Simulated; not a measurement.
# Au3Cd, PBE: a self-consistent calculation at fixed positions

Program: an electronic-structure code (development build), plane waves with its own PAW datasets. The cell matches entry 1510485 of the Crystallography Open Database, at 1.045 times its volume per atom.

## Input

Lengths are in Å, energies in eV and positions fractional. Keys for the starting density, mixing and convergence are left out.

```yaml
crystal:
  lattice:
    - [4.171829, 0.0, 0.0]
    - [0.0, 4.171829, 0.0]
    - [0.0, 0.0, 4.194155]
  atoms:
    - { symbol: Au, position: [0.0, 0.5, 0.5] }
    - { symbol: Au, position: [0.5, 0.0, 0.5] }
    - { symbol: Cd, position: [0.0, 0.0, 0.0] }
    - { symbol: Au, position: [0.5, 0.5, 0.0] }
kpoints:
  mp_grid: { grid: [4, 4, 4], shift: [0.0, 0.0, 0.0] }
magnetization:
  spin_polarized: false
scf:
  occupations: { method: fermi_dirac }
  lower_state_search: "off"
hamiltonian:
  pseudopotentials: { kind: paw }
  xc: pbe
basis:
  ecutwfc: 420
```

## Result

- Free energy: -47703.0378 eV per cell, -11925.7594 eV per atom (its zero depends on the PAW datasets)
- Energy extrapolated to zero smearing: -47703.0181 eV per cell
- Valence electrons: 77
- k-points at the start of the run: 18
- Spin: not polarised

Electrons near each atom are the smooth valence density's integral over a sphere (radii in Å: Au 1.40, Cd 1.40). The spheres may overlap, only waves up to 11 Å⁻¹ are summed, and the values aren't ionic charges.

| Atom | Electrons |
|---|---|
| Au 1 | 17.82 |
| Au 2 | 17.82 |
| Cd 3 | 18.78 |
| Au 4 | 17.82 |

Long-wave Fourier components of the smooth valence density, as its integral over the cell times exp(-iG·r), in electrons:

| h k l | d, Å | Re | Im |
|---|---|---|---|
| 0 0 1 | 4.194 | 1.35 | 0.00 |
| 0 1 0 | 4.172 | 1.36 | 0.00 |
| 1 0 0 | 4.172 | 1.36 | 0.00 |
| 0 1 1 | 2.958 | 1.75 | 0.00 |
| 0 1 -1 | 2.958 | 1.75 | 0.00 |
| 1 0 1 | 2.958 | 1.75 | 0.00 |
| 1 0 -1 | 2.958 | 1.75 | 0.00 |
| 1 1 0 | 2.950 | 1.76 | 0.00 |
| 1 -1 0 | 2.950 | 1.76 | 0.00 |
| 1 1 1 | 2.413 | 39.1 | 0.00 |
| 1 1 -1 | 2.413 | 39.1 | 0.00 |
| 1 -1 1 | 2.413 | 39.1 | 0.00 |
| 1 -1 -1 | 2.413 | 39.1 | 0.00 |
| 0 0 2 | 2.097 | 32.6 | 0.00 |

This state isn't known to be the ground state.
